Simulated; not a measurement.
# CdO, HSE06: a self-consistent calculation at fixed positions

Program: an electronic-structure code (development build), plane waves with its own PAW datasets. The cell is a known structure type with other elements put in, then strained and with its atoms displaced. It was generated, and needn't be a real material.

## Input

Lengths are in Å, energies in eV and positions fractional. Keys for the starting density, mixing and convergence are left out.

```yaml
crystal:
  lattice:
    - [0.022398, 2.319398, 2.389025]
    - [2.38106, 0.042353, 2.36907]
    - [2.305194, 2.223578, 0.118218]
  atoms:
    - { symbol: Cd, position: [0.008991, 0.009854, 0.987207] }
    - { symbol: O, position: [0.480347, 0.512986, 0.483203] }
kpoints:
  mp_grid: { grid: [4, 4, 5], shift: [0, 0, 0] }
magnetization:
  spin_polarized: false
scf:
  occupations: { method: fermi_dirac }
hamiltonian:
  pseudopotentials: { kind: paw }
  xc: hse06
basis:
  ecutwfc: 420
```

## Result

The hybrid ran on the mesh above. Its free energy and density were then corrected to a 7×7×7 mesh, by adding the change that a PBE run showed between the two meshes.

- Free energy: -8824.7478 eV per cell, -4412.3739 eV per atom (its zero depends on the PAW datasets)
- Valence electrons: 26
- k-points at the start of the run: 42
- Spin: not polarised

Electrons near each atom are the smooth valence density's integral over a sphere (radii in Å: Cd 1.40, O 0.95). The spheres may overlap, only waves up to 11 Å⁻¹ are summed, and the values aren't ionic charges.

| Atom | Electrons |
|---|---|
| Cd 1 | 18.82 |
| O 2 | 5.69 |

Long-wave Fourier components of the smooth valence density, as its integral over the cell times exp(-iG·r), in electrons:

| h k l | d, Å | Re | Im |
|---|---|---|---|
| 1 1 1 | 2.724 | 8.39 | -1.10 |
| 1 0 0 | 2.692 | 8.30 | -1.22 |
| 0 1 0 | 2.657 | 8.21 | -0.43 |
| 0 0 1 | 2.544 | 7.94 | 0.54 |
| 0 1 1 | 2.330 | 14.7 | 0.29 |
| 1 1 0 | 2.315 | 14.5 | -1.14 |
| 1 0 1 | 2.247 | 14.1 | 1.05 |
| 1 2 1 | 1.679 | 9.47 | -0.58 |
| 2 1 1 | 1.664 | 9.26 | -0.09 |
| 1 -1 0 | 1.638 | 9.06 | 0.47 |
| 1 0 -1 | 1.608 | 8.72 | -0.88 |
| 1 1 2 | 1.597 | 8.62 | 0.79 |
| 0 1 -1 | 1.565 | 8.26 | -1.27 |
| 2 2 1 | 1.431 | 3.78 | -1.13 |

This state isn't known to be the ground state.
